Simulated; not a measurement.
# O4Na2Mn2, r2SCAN +U: a self-consistent calculation at fixed positions

Program: an electronic-structure code (development build), plane waves with its own PAW datasets. The cell matches entry 1527918 of the Crystallography Open Database, at 1.050 times its volume per atom.

## Input

Lengths are in Å, energies in eV and positions fractional. Keys for the starting density, mixing and convergence are left out.

```yaml
crystal:
  lattice:
    - [5.14309967, 1.45341288, -5.40226453]
    - [2.86108899, -1.45341288, 0.0]
    - [0.57907831, 1.45341288, 5.40226453]
  atoms:
    - { symbol: O, position: [0.2415, 0.278, 0.0365] }
    - { symbol: O, position: [0.7415, 0.278, 0.5365] }
    - { symbol: O, position: [0.2585, 0.722, 0.4635] }
    - { symbol: O, position: [0.7585, 0.722, 0.9635] }
    - { symbol: Na, position: [0.0, 0.5, 0.5] }
    - { symbol: Na, position: [0.5, 0.5, 0.0] }
    - { symbol: Mn, position: [0.0, 0.0, 0.0], spin: 4.5 }
    - { symbol: Mn, position: [0.5, 0.0, 0.5], spin: -4.5 }
kpoints:
  mp_grid: { grid: [4, 7, 4], shift: [0.0, 0.0, 0.0] }
magnetization:
  spin_polarized: true
scf:
  occupations: { method: fermi_dirac, width: 0.0857 }
hamiltonian:
  pseudopotentials: { kind: paw }
  xc: r2scan
  hubbard:
    projectors: all-electron-ortho-atomic
    sites: [{ species: Mn, l: d, u_eff: 3.63 }]
basis:
  ecutwfc: 500
```

## Result

- Free energy: -13062.6322 eV per cell, -1632.8290 eV per atom (its zero depends on the PAW datasets)
- Energy extrapolated to zero smearing: -13062.6322 eV per cell
- Valence electrons: 72
- k-points at the start of the run: 58
- Spin: collinear
- Total spin moment of the cell: about 0.0 μB

Electrons near each atom are the smooth valence density's integral over a sphere (radii in Å: O 0.95, Na 1.40, Mn 1.40). The spheres may overlap, only waves up to 11 Å⁻¹ are summed, and the values aren't ionic charges. The spin moments are the program's own, from other spheres that don't overlap.

| Atom | Electrons | Spin moment, μB |
|---|---|---|
| O 1 | 5.72 | 0.04 |
| O 2 | 5.72 | -0.04 |
| O 3 | 5.72 | -0.04 |
| O 4 | 5.72 | 0.04 |
| Na 5 | 8.48 | 0.00 |
| Na 6 | 8.48 | 0.00 |
| Mn 7 | 14.61 | 3.54 |
| Mn 8 | 14.61 | -3.54 |

Long-wave Fourier components of the smooth valence density, as its integral over the cell times exp(-iG·r), in electrons:

| h k l | d, Å | Re | Im |
|---|---|---|---|
| 1 0 -1 | 5.402 | 16.2 | 0.00 |
| 2 1 0 | 2.845 | 7.91 | 0.00 |
| 2 0 -2 | 2.701 | 17.6 | 0.00 |
| 1 1 1 | 2.636 | 15.9 | 0.00 |
| 0 1 0 | 2.545 | 3.15 | 0.00 |
| 1 0 1 | 2.545 | 3.16 | 0.00 |
| 1 1 -1 | 2.490 | 14.7 | 0.00 |
| 2 0 0 | 2.490 | 14.7 | 0.00 |
| 3 1 -1 | 2.413 | 44.5 | 0.00 |
| 0 0 2 | 2.152 | 39.5 | 0.00 |
| 1 -1 -1 | 2.152 | 39.4 | 0.00 |
| 0 1 2 | 2.072 | -2.90 | 0.00 |
| 2 1 -2 | 2.055 | -0.22 | 0.00 |
| 3 0 -1 | 2.055 | -0.22 | 0.00 |

This state isn't known to be the ground state.
